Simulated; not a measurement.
# CuNiO2, a composed functional: a self-consistent calculation at fixed positions

Program: an electronic-structure code (development build), plane waves with its own PAW datasets. The cell is a known structure type with other elements put in, then strained and with its atoms displaced. It was generated, and needn't be a real material.

## Input

Lengths are in Å, energies in eV and positions fractional. Keys for the starting density, mixing and convergence are left out.

```yaml
crystal:
  lattice:
    - [0.749802, -2.952686, 0.013]
    - [5.156268, 2.977798, 0.06131]
    - [0.02572, -1.582918, 2.61993]
  atoms:
    - { symbol: Cu, position: [0.975956, 0.004009, 0.025814] }
    - { symbol: Ni, position: [0.491441, 0.506161, 0.493562] }
    - { symbol: O, position: [0.08424, 0.325162, 0.099137] }
    - { symbol: O, position: [0.88747, 0.661148, 0.909958] }
kpoints:
  mp_grid: { grid: [7, 3, 7], shift: [0.5, 0.0, 0.5] }
magnetization:
  spin_polarized: false
scf:
  occupations: { method: fermi_dirac }
  lower_state_search: "off"
hamiltonian:
  pseudopotentials: { kind: paw }
  xc: { exchange: r2scan, correlation: pbe }
basis:
  ecutwfc: 500
```

## Result

- Free energy: -13610.3607 eV per cell, -3402.5902 eV per atom (its zero depends on the PAW datasets)
- Energy extrapolated to zero smearing: -13610.3082 eV per cell
- Valence electrons: 49
- k-points at the start of the run: 74
- Spin: not polarised

Electrons near each atom are the smooth valence density's integral over a sphere (radii in Å: Cu 1.40, Ni 1.38, O 0.95). The spheres may overlap, only waves up to 11 Å⁻¹ are summed, and the values aren't ionic charges.

| Atom | Electrons |
|---|---|
| Cu 1 | 18.74 |
| Ni 2 | 18.06 |
| O 3 | 5.68 |
| O 4 | 5.69 |

Long-wave Fourier components of the smooth valence density, as its integral over the cell times exp(-iG·r), in electrons:

| h k l | d, Å | Re | Im |
|---|---|---|---|
| 0 1 0 | 5.685 | -4.39 | -0.05 |
| 0 2 0 | 2.842 | 22.8 | -2.11 |
| 1 -1 1 | 2.619 | 6.30 | -1.39 |
| 0 0 1 | 2.618 | 7.51 | -2.88 |
| 1 0 0 | 2.584 | 7.34 | 1.94 |
| 1 0 1 | 2.532 | 28.3 | 1.17 |
| 1 -1 0 | 2.528 | 26.2 | 3.50 |
| 0 1 -1 | 2.501 | 25.9 | 0.89 |
| 0 1 1 | 2.271 | 17.5 | -2.39 |
| 1 -2 1 | 2.251 | 16.9 | 2.63 |
| 1 1 0 | 2.209 | 17.4 | 0.90 |
| 1 -2 0 | 2.108 | -5.04 | 0.94 |
| 1 1 1 | 2.094 | -5.21 | -1.68 |
| 0 2 -1 | 2.060 | -4.64 | 1.92 |

This state isn't known to be the ground state.
